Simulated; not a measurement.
# P4Ni4Eu2, PBE: a self-consistent calculation at fixed positions

Program: an electronic-structure code (development build), plane waves with its own PAW datasets. The cell is strained, with displaced atoms. It was generated, and needn't be a real material.

## Input

Lengths are in Å, energies in eV and positions fractional. Keys for the starting density, mixing and convergence are left out.

```yaml
crystal:
  lattice:
    - [-1.938399, 2.003096, 4.935696]
    - [3.95029, 0.008977, 0.026831]
    - [1.956353, 6.021319, -4.933233]
  atoms:
    - { symbol: P, position: [0.092634, 0.420258, 0.290983] }
    - { symbol: P, position: [0.567052, 0.377692, 0.800212] }
    - { symbol: P, position: [0.453569, 0.651468, 0.196695] }
    - { symbol: P, position: [0.932819, 0.617261, 0.70076] }
    - { symbol: Ni, position: [0.123799, 0.220993, 0.641246] }
    - { symbol: Ni, position: [0.64165, 0.229116, 0.143709] }
    - { symbol: Ni, position: [0.385522, 0.784559, 0.874424] }
    - { symbol: Ni, position: [0.886187, 0.770719, 0.373136] }
    - { symbol: Eu, position: [0.972363, 0.979193, 0.985083] }
    - { symbol: Eu, position: [0.483511, 0.995865, 0.48662] }
kpoints:
  mp_grid: { grid: [4, 5, 3], shift: [0.5, 0.0, 0.5] }
magnetization:
  spin_polarized: false
scf:
  occupations: { method: fermi_dirac }
  lower_state_search: "off"
hamiltonian:
  pseudopotentials: { kind: paw }
  xc: pbe
basis:
  ecutwfc: 420
```

## Result

- Free energy: -43910.4747 eV per cell, -4391.0475 eV per atom (its zero depends on the PAW datasets)
- Energy extrapolated to zero smearing: -43909.6310 eV per cell
- Valence electrons: 126
- k-points at the start of the run: 30
- Spin: not polarised

Electrons near each atom are the smooth valence density's integral over a sphere (radii in Å: P 1.39, Ni 1.38, Eu 1.40). The spheres may overlap, only waves up to 11 Å⁻¹ are summed, and the values aren't ionic charges.

| Atom | Electrons |
|---|---|
| P 1 | 4.79 |
| P 2 | 4.84 |
| P 3 | 4.94 |
| P 4 | 4.82 |
| Ni 5 | 17.76 |
| Ni 6 | 17.83 |
| Ni 7 | 17.80 |
| Ni 8 | 17.71 |
| Eu 9 | 14.83 |
| Eu 10 | 14.82 |

Long-wave Fourier components of the smooth valence density, as the integral over the cell of the density times exp(-iG·r), in electrons:

| h k l | d, Å | Re | Im |
|---|---|---|---|
| 0 0 1 | 7.435 | 0.22 | -0.15 |
| 1 0 0 | 5.098 | 0.83 | 2.05 |
| 1 0 -1 | 4.948 | -35.8 | 1.63 |
| 1 0 1 | 3.719 | 18.2 | 5.19 |
| 0 0 2 | 3.717 | 7.03 | 4.51 |
| 0 1 0 | 3.686 | 25.0 | 2.48 |
| 1 -1 -1 | 3.652 | 9.16 | -0.83 |
| 1 0 -2 | 3.549 | -1.35 | 1.31 |
| 0 1 1 | 3.502 | 1.07 | 2.65 |
| 1 -1 0 | 3.475 | -1.72 | -0.70 |
| 0 1 -1 | 3.133 | -0.17 | -0.46 |
| 1 -1 -2 | 3.111 | -1.48 | 0.04 |
| 0 1 2 | 2.821 | -29.0 | 10.0 |
| 1 -1 1 | 2.808 | -27.5 | 8.22 |

This state isn't known to be the ground state. Spin polarisation was switched off, and a magnetic state may lie much lower.
